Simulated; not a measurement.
# Ag2Ge2Ca, PBE: a self-consistent calculation at fixed positions

Program: an electronic-structure code (development build), plane waves with its own PAW datasets. The cell is strained, with displaced atoms. It was generated, and needn't be a real material.

## Input

Lengths are in Å, energies in eV and positions fractional. Keys for the starting density, mixing and convergence are left out.

```yaml
crystal:
  lattice:
    - [-0.024864, 4.201414, 0.008877]
    - [4.573365, -0.024864, -0.196174]
    - [2.521847, 2.077071, -5.718892]
  atoms:
    - { symbol: Ag, position: [0.771383, 0.263041, 0.496224] }
    - { symbol: Ag, position: [0.254297, 0.740582, 0.492095] }
    - { symbol: Ge, position: [0.400118, 0.381635, 0.218057] }
    - { symbol: Ge, position: [0.625153, 0.602672, 0.78753] }
    - { symbol: Ca, position: [0.009818, 0.017956, 0.986101] }
kpoints:
  mp_grid: { grid: [5, 5, 3], shift: [0.0, 0.0, 0.0] }
magnetization:
  spin_polarized: false
scf:
  occupations: { method: fermi_dirac }
  lower_state_search: "off"
hamiltonian:
  pseudopotentials: { kind: paw }
  xc: pbe
basis:
  ecutwfc: 420
```

## Result

- Free energy: -25589.2803 eV per cell, -5117.8561 eV per atom (its zero depends on the PAW datasets)
- Energy extrapolated to zero smearing: -25589.2530 eV per cell
- Valence electrons: 76
- k-points at the start of the run: 38
- Spin: not polarised

Electrons near each atom are the smooth valence density's integral over a sphere (radii in Å: Ag 1.40, Ge 1.40, Ca 1.40). The spheres may overlap, only waves up to 11 Å⁻¹ are summed, and the values aren't ionic charges.

| Atom | Electrons |
|---|---|
| Ag 1 | 18.09 |
| Ag 2 | 18.08 |
| Ge 3 | 12.99 |
| Ge 4 | 12.96 |
| Ca 5 | 8.35 |

Long-wave Fourier components of the smooth valence density, as its integral over the cell times exp(-iG·r), in electrons:

| h k l | d, Å | Re | Im |
|---|---|---|---|
| 0 0 1 | 5.609 | -20.0 | -0.61 |
| 0 1 1 | 4.358 | -8.44 | -0.71 |
| 0 1 0 | 4.102 | -12.5 | -1.61 |
| 1 0 0 | 3.939 | -8.43 | 0.79 |
| 1 0 1 | 3.930 | -12.8 | 1.97 |
| 1 -1 0 | 3.107 | -0.61 | -0.44 |
| 1 1 1 | 3.073 | -0.25 | -0.01 |
| 0 1 2 | 3.023 | 11.4 | 0.31 |
| 0 0 2 | 2.805 | 12.2 | 3.28 |
| 1 0 -1 | 2.798 | 12.9 | -1.20 |
| 1 -1 -1 | 2.792 | 32.7 | -3.13 |
| 1 0 2 | 2.789 | 14.7 | -0.29 |
| 0 1 -1 | 2.776 | 14.8 | -0.54 |
| 1 1 2 | 2.761 | 33.4 | -0.75 |

This state isn't known to be the ground state.
